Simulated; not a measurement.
# RhSnAg2S4, LDA with spin-orbit coupling: a self-consistent calculation at fixed positions

Program: an electronic-structure code (development build), plane waves with its own PAW datasets. The cell is a known structure type with other elements put in, then strained and with its atoms displaced. It was generated, and needn't be a real material.

## Input

Lengths are in Å, energies in eV and positions fractional. Keys for the starting density, mixing and convergence are left out.

```yaml
crystal:
  lattice:
    - [0.115942, 5.726371, 0.133612]
    - [5.779561, 0.115942, 0.242604]
    - [2.716136, 2.793597, -5.467137]
  atoms:
    - { symbol: Rh, position: [0.013089, 0.987965, 0.008507] }
    - { symbol: Sn, position: [0.513268, 0.489428, 0.015161] }
    - { symbol: Ag, position: [0.216662, 0.73945, 0.482596] }
    - { symbol: Ag, position: [0.737037, 0.243735, 0.481858] }
    - { symbol: S, position: [0.336134, 0.30058, 0.776584] }
    - { symbol: S, position: [0.597277, 0.155438, 0.222462] }
    - { symbol: S, position: [0.841275, 0.840715, 0.813563] }
    - { symbol: S, position: [0.053252, 0.616752, 0.303838] }
kpoints:
  mp_grid: { grid: [4, 4, 3], shift: [0.5, 0.0, 0.5] }
magnetization:
  noncollinear: true
  spin_orbit: true
scf:
  occupations: { method: fermi_dirac }
hamiltonian:
  pseudopotentials: { kind: paw_fr }
  xc: lda
basis:
  ecutwfc: 420
```

## Result

- Free energy: -30559.2228 eV per cell, -3819.9029 eV per atom (its zero depends on the PAW datasets)
- Energy extrapolated to zero smearing: -30559.1256 eV per cell
- Valence electrons: 93
- k-points at the start of the run: 24
- Spin: spinor wavefunctions, with every site's spin moment under 0.01 μB

Electrons near each atom are the smooth valence density's integral over a sphere (radii in Å: Rh 1.40, Sn 1.40, Ag 1.40, S 1.32). The spheres may overlap, only waves up to 11 Å⁻¹ are summed, and the values aren't ionic charges.

| Atom | Electrons |
|---|---|
| Rh 1 | 16.26 |
| Sn 2 | 12.55 |
| Ag 3 | 18.21 |
| Ag 4 | 18.12 |
| S 5 | 5.32 |
| S 6 | 5.59 |
| S 7 | 5.35 |
| S 8 | 5.53 |

Long-wave Fourier components of the smooth valence density, as its integral over the cell times exp(-iG·r), in electrons:

| h k l | d, Å | Re | Im |
|---|---|---|---|
| 0 0 1 | 5.636 | -5.05 | -5.68 |
| 0 1 0 | 5.309 | 2.87 | -0.94 |
| 1 0 0 | 5.192 | 5.87 | 1.08 |
| 1 0 1 | 5.013 | 1.21 | 0.84 |
| 0 1 1 | 4.969 | 5.57 | 1.36 |
| 1 1 1 | 4.137 | -5.13 | -12.0 |
| 1 -1 0 | 3.985 | -6.69 | -9.90 |
| 1 1 0 | 3.488 | 43.1 | 16.7 |
| 1 -1 1 | 3.295 | 46.3 | 12.0 |
| 0 1 -1 | 3.272 | 4.83 | -1.50 |
| 1 -1 -1 | 3.215 | 49.5 | -12.6 |
| 1 0 -1 | 3.205 | -0.98 | 0.83 |
| 1 1 2 | 3.201 | 43.9 | -3.07 |
| 1 0 2 | 3.080 | 4.82 | 3.54 |

This state isn't known to be the ground state.
